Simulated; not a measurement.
# F2, revPBE: a self-consistent calculation at fixed positions

Program: an electronic-structure code (development build), plane waves with its own PAW datasets. The system is an isolated atom, molecule or cluster in a periodic box.

## Input

Lengths are in Å, energies in eV and positions fractional. Keys for the starting density, mixing and convergence are left out.

```yaml
crystal:
  lattice:
    - [12.050114, 0.0, 0.0]
    - [0.0, 12.050114, 0.0]
    - [0.0, 0.0, 12.050114]
  atoms:
    - { symbol: F, position: [0.5, 0.5, 0.453851385], spin: 4.0 }
    - { symbol: F, position: [0.5, 0.5, 0.546148615] }
kpoints:
  mp_grid: { grid: [1, 1, 1], shift: [0.0, 0.0, 0.0] }
magnetization:
  spin_polarized: true
scf:
  occupations: { method: fermi_dirac }
hamiltonian:
  pseudopotentials: { kind: paw }
  xc: revpbe
basis:
  ecutwfc: 420
```

## Result

- Free energy: -1611.2902 eV per cell, -805.6451 eV per atom (its zero depends on the PAW datasets)
- Energy extrapolated to zero smearing: -1611.2902 eV per cell
- Valence electrons: 14
- k-points at the start of the run: 1
- Spin: collinear, with every site's spin moment under 0.01 μB

Electrons near each atom are the smooth valence density's integral over a sphere (radii in Å: F 0.96). The spheres may overlap, only waves up to 11 Å⁻¹ are summed, and the values aren't ionic charges.

| Atom | Electrons |
|---|---|
| F 1 | 7.59 |
| F 2 | 7.59 |

Long-wave Fourier components of the smooth valence density, as its integral over the cell times exp(-iG·r), in electrons:

| h k l | d, Å | Re | Im |
|---|---|---|---|
| 0 0 1 | 12.050 | -13.2 | 0.00 |
| 0 1 0 | 12.050 | -13.7 | 0.00 |
| 1 0 0 | 12.050 | -13.7 | 0.00 |
| 0 1 1 | 8.521 | 12.9 | 0.00 |
| 0 1 -1 | 8.521 | 12.9 | 0.00 |
| 1 0 1 | 8.521 | 12.9 | 0.00 |
| 1 0 -1 | 8.521 | 12.9 | 0.00 |
| 1 1 0 | 8.521 | 13.5 | 0.00 |
| 1 -1 0 | 8.521 | 13.5 | 0.00 |
| 1 1 1 | 6.957 | -12.7 | 0.00 |
| 1 1 -1 | 6.957 | -12.7 | 0.00 |
| 1 -1 1 | 6.957 | -12.7 | 0.00 |
| 1 -1 -1 | 6.957 | -12.7 | 0.00 |
| 0 0 2 | 6.025 | 10.8 | 0.00 |

This state isn't known to be the ground state.
